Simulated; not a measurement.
# Hf4Au2, a composed functional: a self-consistent calculation at fixed positions

Program: an electronic-structure code (development build), plane waves with its own PAW datasets. The cell is disordered. It was generated, and needn't be a real material.

## Input

Lengths are in Å, energies in eV and positions fractional. Keys for the starting density, mixing and convergence are left out.

```yaml
crystal:
  lattice:
    - [4.99562, 0.012616, -0.441444]
    - [-0.149301, 4.712236, 0.124283]
    - [-1.136137, 0.226237, 5.647088]
  atoms:
    - { symbol: Hf, position: [0.697515, 0.356114, 0.551521] }
    - { symbol: Hf, position: [0.364808, 0.862803, 0.335131] }
    - { symbol: Hf, position: [0.374594, 0.338765, 0.95873] }
    - { symbol: Hf, position: [0.057549, 0.855123, 0.704467] }
    - { symbol: Au, position: [0.616196, 0.851408, 0.887233] }
    - { symbol: Au, position: [0.926853, 0.214743, 0.129284] }
kpoints:
  mp_grid: { grid: [4, 4, 3], shift: [0.0, 0.0, 0.5] }
magnetization:
  spin_polarized: false
scf:
  occupations: { method: gaussian, width: 0.0729 }
  lower_state_search: "off"
hamiltonian:
  pseudopotentials: { kind: paw }
  xc: { exchange: r2scan, correlation: pbesol }
basis:
  ecutwfc: 500
```

## Result

- Free energy: -89332.2574 eV per cell, -14888.7096 eV per atom (its zero depends on the PAW datasets)
- Energy extrapolated to zero smearing: -89332.2488 eV per cell
- Valence electrons: 142
- k-points at the start of the run: 26
- Spin: not polarised

Electrons near each atom are the smooth valence density's integral over a sphere (radii in Å: Hf 1.40, Au 1.40). The spheres may overlap, only waves up to 11 Å⁻¹ are summed, and the values aren't ionic charges.

| Atom | Electrons |
|---|---|
| Hf 1 | 24.01 |
| Hf 2 | 23.97 |
| Hf 3 | 24.09 |
| Hf 4 | 24.14 |
| Au 5 | 18.24 |
| Au 6 | 18.08 |

Long-wave Fourier components of the smooth valence density, as its integral over the cell times exp(-iG·r), in electrons:

| h k l | d, Å | Re | Im |
|---|---|---|---|
| 0 0 1 | 5.518 | 6.03 | 14.0 |
| 1 0 0 | 4.811 | -14.0 | -1.57 |
| 0 1 0 | 4.704 | 15.1 | -4.54 |
| 1 0 -1 | 4.269 | 4.97 | -18.9 |
| 0 1 1 | 3.701 | -10.0 | -17.1 |
| 0 1 -1 | 3.470 | 9.18 | -11.0 |
| 1 -1 0 | 3.383 | -6.90 | -12.0 |
| 1 1 0 | 3.344 | 27.1 | -9.36 |
| 1 -1 -1 | 3.261 | 9.71 | 8.08 |
| 1 0 1 | 3.207 | -13.9 | -2.48 |
| 1 1 -1 | 3.070 | 2.62 | 16.6 |
| 0 0 2 | 2.759 | 6.66 | 3.52 |
| 1 0 -2 | 2.750 | -44.1 | 51.8 |
| 1 1 1 | 2.688 | -54.6 | 22.1 |

This state isn't known to be the ground state.
